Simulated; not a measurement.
# S2Ag2Cu2, a composed functional: a self-consistent calculation at fixed positions

Program: an electronic-structure code (development build), plane waves with its own PAW datasets. The cell matches entry 8103391 of the Crystallography Open Database, at 1.007 times its volume per atom.

## Input

Lengths are in Å, energies in eV and positions fractional. Keys for the starting density, mixing and convergence are left out.

```yaml
crystal:
  lattice:
    - [2.03477525, 3.3378333, 0.0]
    - [2.03477525, -3.3378333, 0.0]
    - [0.0, 0.0, -8.0087952]
  atoms:
    - { symbol: S, position: [0.8, 0.2, 0.75], spin: 0.0 }
    - { symbol: S, position: [0.2, 0.8, 0.25], spin: 0.0 }
    - { symbol: Ag, position: [0.0, 0.0, 0.0], spin: 0.0 }
    - { symbol: Ag, position: [0.0, 0.0, 0.5], spin: 0.0 }
    - { symbol: Cu, position: [0.46, 0.54, 0.75], spin: 1.0 }
    - { symbol: Cu, position: [0.54, 0.46, 0.25], spin: 1.0 }
kpoints:
  mp_grid: { grid: [3, 3, 1], shift: [0, 0, 0] }
magnetization:
  spin_polarized: true
scf:
  occupations: { method: fermi_dirac, width: 0.0245 }
hamiltonian:
  pseudopotentials: { kind: paw }
  xc: { exchange: pbesol, correlation: pbesol, exx: { coeff: 0.189 } }
basis:
  ecutwfc: 420
```

## Result

The hybrid ran on the mesh above. Its free energy and density were then corrected to a 5×5×3 mesh, by adding the change that a PBEsol run showed between the two meshes.

- Free energy: -30048.9273 eV per cell, -5008.1545 eV per atom (its zero depends on the PAW datasets)
- Valence electrons: 88
- k-points at the start of the run: 4
- Spin: collinear, with every site's spin moment under 0.01 μB

Electrons near each atom are the smooth valence density's integral over a sphere (radii in Å: S 1.32, Ag 1.40, Cu 1.40). The spheres may overlap, only waves up to 11 Å⁻¹ are summed, and the values aren't ionic charges.

| Atom | Electrons |
|---|---|
| S 1 | 5.53 |
| S 2 | 5.53 |
| Ag 3 | 18.08 |
| Ag 4 | 18.08 |
| Cu 5 | 18.73 |
| Cu 6 | 18.73 |

Long-wave Fourier components of the smooth valence density, as its integral over the cell times exp(-iG·r), in electrons:

| h k l | d, Å | Re | Im |
|---|---|---|---|
| 0 0 2 | 4.004 | -10.2 | 0.00 |
| 0 1 0 | 3.475 | -0.23 | 0.00 |
| 1 0 0 | 3.475 | -0.23 | 0.00 |
| 1 -1 0 | 3.338 | 48.9 | 0.00 |
| 0 1 1 | 3.188 | -2.01 | 0.00 |
| 0 1 -1 | 3.188 | 2.01 | 0.00 |
| 1 0 1 | 3.188 | 2.01 | 0.00 |
| 1 0 -1 | 3.188 | -2.01 | 0.00 |
| 1 -1 1 | 3.081 | -17.4 | 0.00 |
| 1 -1 -1 | 3.081 | 17.4 | 0.00 |
| 0 1 2 | 2.624 | 48.0 | 0.00 |
| 0 1 -2 | 2.624 | 48.0 | 0.00 |
| 1 0 2 | 2.624 | 48.0 | 0.00 |
| 1 0 -2 | 2.624 | 48.0 | 0.00 |

This state isn't known to be the ground state.
